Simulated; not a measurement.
# Be2Li2C2, a composed functional: a self-consistent calculation at fixed positions

Program: an electronic-structure code (development build), plane waves with its own PAW datasets. The cell is a known structure type with other elements put in, at an estimated volume. It was generated, and needn't be a real material.

## Input

Lengths are in Å, energies in eV and positions fractional. Keys for the starting density, mixing and convergence are left out.

```yaml
crystal:
  lattice:
    - [3.227066, 0.0, 0.0]
    - [0.0, 3.227066, 0.0]
    - [0.0, 0.0, 5.381715]
  atoms:
    - { symbol: Be, position: [0.0, 0.0, 0.0] }
    - { symbol: Be, position: [0.5, 0.5, 0.0] }
    - { symbol: Li, position: [0.5, 0.0, 0.659] }
    - { symbol: Li, position: [0.0, 0.5, 0.341] }
    - { symbol: C, position: [0.5, 0.0, 0.219] }
    - { symbol: C, position: [0.0, 0.5, 0.781] }
kpoints:
  mp_grid: { grid: [6, 6, 4], shift: [0.0, 0.0, 0.5] }
magnetization:
  spin_polarized: false
scf:
  occupations: { method: fermi_dirac }
  lower_state_search: "off"
hamiltonian:
  pseudopotentials: { kind: paw }
  xc: { exchange: slater, correlation: lyp }
basis:
  ecutwfc: 420
```

## Result

- Free energy: -1041.8483 eV per cell, -173.6414 eV per atom (its zero depends on the PAW datasets)
- Energy extrapolated to zero smearing: -1041.7947 eV per cell
- Valence electrons: 18
- k-points at the start of the run: 20
- Spin: not polarised

Electrons near each atom are the smooth valence density's integral over a sphere (radii in Å: Be 1.31, Li 1.40, C 1.06). The spheres may overlap, only waves up to 11 Å⁻¹ are summed, and the values aren't ionic charges.

| Atom | Electrons |
|---|---|
| Be 1 | 2.52 |
| Be 2 | 2.52 |
| Li 3 | 3.06 |
| Li 4 | 3.06 |
| C 5 | 3.53 |
| C 6 | 3.53 |

Long-wave Fourier components of the smooth valence density, as its integral over the cell times exp(-iG·r), in electrons:

| h k l | d, Å | Re | Im |
|---|---|---|---|
| 0 0 1 | 5.382 | 1.34 | 0.00 |
| 0 1 1 | 2.768 | 0.00 | -1.14 |
| 0 1 -1 | 2.768 | 0.00 | 1.14 |
| 1 0 1 | 2.768 | 0.00 | 1.14 |
| 1 0 -1 | 2.768 | 0.00 | -1.14 |
| 0 0 2 | 2.691 | -4.43 | 0.00 |
| 1 1 0 | 2.282 | -5.80 | 0.00 |
| 1 -1 0 | 2.282 | -5.80 | 0.00 |
| 1 1 1 | 2.101 | 1.41 | 0.00 |
| 1 1 -1 | 2.101 | 1.41 | 0.00 |
| 1 -1 1 | 2.101 | 1.41 | 0.00 |
| 1 -1 -1 | 2.101 | 1.41 | 0.00 |
| 0 1 2 | 2.067 | 0.00 | -3.71 |
| 0 1 -2 | 2.067 | 0.00 | 3.71 |

This state isn't known to be the ground state.
